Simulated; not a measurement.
# O6H6Y2, PBE: a self-consistent calculation at fixed positions

Program: an electronic-structure code (development build), plane waves with its own PAW datasets. The cell is strained, with displaced atoms. It was generated, and needn't be a real material.

## Input

Lengths are in Å, energies in eV and positions fractional. Keys for the starting density, mixing and convergence are left out.

```yaml
crystal:
  lattice:
    - [6.512597, -0.097828, -0.011061]
    - [-3.34102, 5.616267, 0.012748]
    - [-0.006261, 0.004718, 3.606234]
  atoms:
    - { symbol: O, position: [0.38118, 0.308461, 0.26126] }
    - { symbol: O, position: [0.084636, 0.40843, 0.769964] }
    - { symbol: O, position: [0.686144, 0.087905, 0.240355] }
    - { symbol: O, position: [0.600619, 0.704707, 0.734474] }
    - { symbol: O, position: [0.933826, 0.602831, 0.251827] }
    - { symbol: O, position: [0.305669, 0.907445, 0.712645] }
    - { symbol: H, position: [0.259244, 0.144689, 0.24654] }
    - { symbol: H, position: [0.111826, 0.248249, 0.76484] }
    - { symbol: H, position: [0.871434, 0.113225, 0.267652] }
    - { symbol: H, position: [0.741085, 0.855707, 0.748433] }
    - { symbol: H, position: [0.874314, 0.721033, 0.23727] }
    - { symbol: H, position: [0.138803, 0.887777, 0.765387] }
    - { symbol: "Y", position: [0.321727, 0.662153, 0.241781] }
    - { symbol: "Y", position: [0.691718, 0.35627, 0.75577] }
kpoints:
  mp_grid: { grid: [3, 3, 5], shift: [0.0, 0.0, 0.5] }
magnetization:
  spin_polarized: false
scf:
  occupations: { method: fermi_dirac }
  lower_state_search: "off"
hamiltonian:
  pseudopotentials: { kind: paw }
  xc: pbe
basis:
  ecutwfc: 420
```

## Result

- Free energy: -11207.6396 eV per cell, -800.5457 eV per atom (its zero depends on the PAW datasets)
- Energy extrapolated to zero smearing: -11207.6396 eV per cell
- Valence electrons: 64
- k-points at the start of the run: 23
- Spin: not polarised

Electrons near each atom are the smooth valence density's integral over a sphere (radii in Å: O 0.95, H 0.66, Y 1.40). The spheres may overlap, only waves up to 11 Å⁻¹ are summed, and the values aren't ionic charges.

| Atom | Electrons |
|---|---|
| O 1 | 5.84 |
| O 2 | 5.72 |
| O 3 | 5.68 |
| O 4 | 5.87 |
| O 5 | 5.82 |
| O 6 | 5.76 |
| H 7 | 1.13 |
| H 8 | 0.71 |
| H 9 | 0.74 |
| H 10 | 1.17 |
| H 11 | 0.91 |
| H 12 | 0.90 |
| Y 13 | 8.80 |
| Y 14 | 8.72 |

Long-wave Fourier components of the smooth valence density, as its integral over the cell times exp(-iG·r), in electrons:

| h k l | d, Å | Re | Im |
|---|---|---|---|
| 1 -1 0 | 5.695 | -11.7 | 0.81 |
| 0 1 0 | 5.565 | -10.9 | 1.13 |
| 1 0 0 | 5.547 | -7.53 | -0.94 |
| 0 0 1 | 3.606 | -0.49 | -0.18 |
| 1 -2 0 | 3.266 | 2.22 | 1.34 |
| 2 -1 0 | 3.255 | -1.26 | -1.82 |
| 1 1 0 | 3.182 | -0.66 | -0.38 |
| 1 -1 -1 | 3.053 | -1.48 | 1.19 |
| 1 -1 1 | 3.041 | 0.56 | 1.24 |
| 0 1 1 | 3.030 | -1.24 | -1.41 |
| 1 0 -1 | 3.026 | 3.73 | 0.69 |
| 0 1 -1 | 3.023 | -1.03 | -0.75 |
| 1 0 1 | 3.021 | -1.41 | 0.79 |
| 2 -2 0 | 2.848 | -4.10 | 1.00 |

This state isn't known to be the ground state.
